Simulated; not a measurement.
# Sb, r2SCAN: a self-consistent calculation at fixed positions

Program: an electronic-structure code (development build), plane waves with its own PAW datasets. The cell is a known structure type with other elements put in, then strained and with its atoms displaced. It was generated, and needn't be a real material.

## Input

Lengths are in Å, energies in eV and positions fractional. Keys for the starting density, mixing and convergence are left out.

```yaml
crystal:
  lattice:
    - [0.007924, 3.269605, 0.025059]
    - [3.217039, 0.007924, 0.019914]
    - [1.596674, 1.618873, -2.538807]
  atoms:
    - { symbol: Sb, position: [0.018096, 0.011086, 0.882128] }
kpoints:
  mp_grid: { grid: [6, 7, 7], shift: [0.5, 0.5, 0.0] }
magnetization:
  spin_polarized: false
scf:
  occupations: { method: fermi_dirac }
  lower_state_search: "off"
hamiltonian:
  pseudopotentials: { kind: paw }
  xc: r2scan
basis:
  ecutwfc: 500
```

## Result

- Free energy: -6498.6868 eV per cell, -6498.6868 eV per atom (its zero depends on the PAW datasets)
- Energy extrapolated to zero smearing: -6498.6770 eV per cell
- Valence electrons: 15
- k-points at the start of the run: 147
- Spin: not polarised

Electrons near each atom are the smooth valence density's integral over a sphere (radii in Å: Sb 1.40). The spheres may overlap, only waves up to 11 Å⁻¹ are summed, and the values aren't ionic charges.

| Atom | Electrons |
|---|---|
| Sb 1 | 12.93 |

Long-wave Fourier components of the smooth valence density, as its integral over the cell times exp(-iG·r), in electrons:

| h k l | d, Å | Re | Im |
|---|---|---|---|
| 1 0 0 | 2.775 | 8.19 | -0.94 |
| 0 1 0 | 2.739 | 8.12 | -0.57 |
| 1 0 1 | 2.737 | 6.60 | 4.78 |
| 0 1 1 | 2.709 | 6.31 | 5.01 |
| 0 0 1 | 2.561 | 5.65 | 5.16 |
| 1 1 1 | 2.298 | 5.79 | 3.61 |
| 1 -1 0 | 2.288 | 6.78 | -0.30 |
| 1 1 0 | 1.727 | 4.77 | -0.88 |
| 1 -1 -1 | 1.708 | 3.39 | -3.38 |
| 1 -1 1 | 1.704 | 3.66 | 3.06 |
| 1 1 2 | 1.694 | 1.28 | 4.56 |
| 2 0 1 | 1.635 | 3.94 | 2.22 |
| 0 2 1 | 1.608 | 3.64 | 2.50 |
| 1 0 -1 | 1.523 | 2.66 | -3.05 |

This state isn't known to be the ground state.
